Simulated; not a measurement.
# Ge2Si4O10, PBE: a self-consistent calculation at fixed positions

Program: an electronic-structure code (development build), plane waves with its own PAW datasets. The cell is a known structure type with other elements put in, then strained and with its atoms displaced. It was generated, and needn't be a real material.

## Input

Lengths are in Å, energies in eV and positions fractional. Keys for the starting density, mixing and convergence are left out.

```yaml
crystal:
  lattice:
    - [3.251101, 4.173125, -0.019909]
    - [3.27088, -4.188471, 0.018199]
    - [2.809036, 0.021375, -6.182066]
  atoms:
    - { symbol: Ge, position: [0.324855, 0.676445, 0.776017] }
    - { symbol: Ge, position: [0.679677, 0.321558, 0.24328] }
    - { symbol: Si, position: [0.976464, 0.987074, 0.021794] }
    - { symbol: Si, position: [0.997415, 0.005316, 0.505723] }
    - { symbol: Si, position: [0.321431, 0.706061, 0.250958] }
    - { symbol: Si, position: [0.702103, 0.329637, 0.746427] }
    - { symbol: O, position: [0.059236, 0.918434, 0.74461] }
    - { symbol: O, position: [0.934428, 0.082881, 0.233291] }
    - { symbol: O, position: [0.353068, 0.251717, 0.901303] }
    - { symbol: O, position: [0.74203, 0.640007, 0.585141] }
    - { symbol: O, position: [0.628448, 0.728012, 0.111377] }
    - { symbol: O, position: [0.246319, 0.368403, 0.390968] }
    - { symbol: O, position: [0.326971, 0.866625, 0.38263] }
    - { symbol: O, position: [0.101549, 0.708864, 0.109616] }
    - { symbol: O, position: [0.688746, 0.099356, 0.595009] }
    - { symbol: O, position: [0.885678, 0.307534, 0.896582] }
kpoints:
  mp_grid: { grid: [4, 4, 3], shift: [0.0, 0.0, 0.5] }
magnetization:
  spin_polarized: false
scf:
  occupations: { method: fermi_dirac }
  lower_state_search: "off"
hamiltonian:
  pseudopotentials: { kind: paw }
  xc: pbe
basis:
  ecutwfc: 420
```

## Result

- Free energy: -16813.5754 eV per cell, -1050.8485 eV per atom (its zero depends on the PAW datasets)
- Energy extrapolated to zero smearing: -16813.5754 eV per cell
- Valence electrons: 104
- k-points at the start of the run: 26
- Spin: not polarised

Electrons near each atom are the smooth valence density's integral over a sphere (radii in Å: Ge 1.40, Si 1.40, O 0.95). The spheres may overlap, only waves up to 11 Å⁻¹ are summed, and the values aren't ionic charges.

| Atom | Electrons |
|---|---|
| Ge 1 | 12.58 |
| Ge 2 | 12.65 |
| Si 3 | 5.63 |
| Si 4 | 5.01 |
| Si 5 | 8.17 |
| Si 6 | 6.24 |
| O 7 | 5.83 |
| O 8 | 5.93 |
| O 9 | 5.77 |
| O 10 | 5.82 |
| O 11 | 5.91 |
| O 12 | 5.82 |
| O 13 | 6.03 |
| O 14 | 5.87 |
| O 15 | 5.79 |
| O 16 | 5.88 |

Long-wave Fourier components of the smooth valence density, as its integral over the cell times exp(-iG·r), in electrons:

| h k l | d, Å | Re | Im |
|---|---|---|---|
| 0 0 1 | 6.181 | 2.49 | -2.29 |
| 0 1 0 | 4.859 | -1.38 | 1.36 |
| 1 0 0 | 4.822 | -0.93 | 0.86 |
| 1 0 1 | 4.649 | 13.5 | -1.39 |
| 0 1 1 | 4.647 | -13.6 | 0.08 |
| 1 -1 0 | 4.181 | -7.76 | 1.70 |
| 1 -1 1 | 3.478 | -5.33 | 0.29 |
| 1 -1 -1 | 3.448 | 4.69 | -1.31 |
| 0 1 -1 | 3.320 | 5.32 | -0.45 |
| 1 0 -1 | 3.295 | -5.81 | -2.19 |
| 1 1 1 | 3.252 | 1.60 | -1.27 |
| 1 0 2 | 3.133 | 23.5 | -1.11 |
| 0 1 2 | 3.122 | 15.8 | -3.55 |
| 0 0 2 | 3.091 | -18.7 | 1.19 |

This state isn't known to be the ground state.
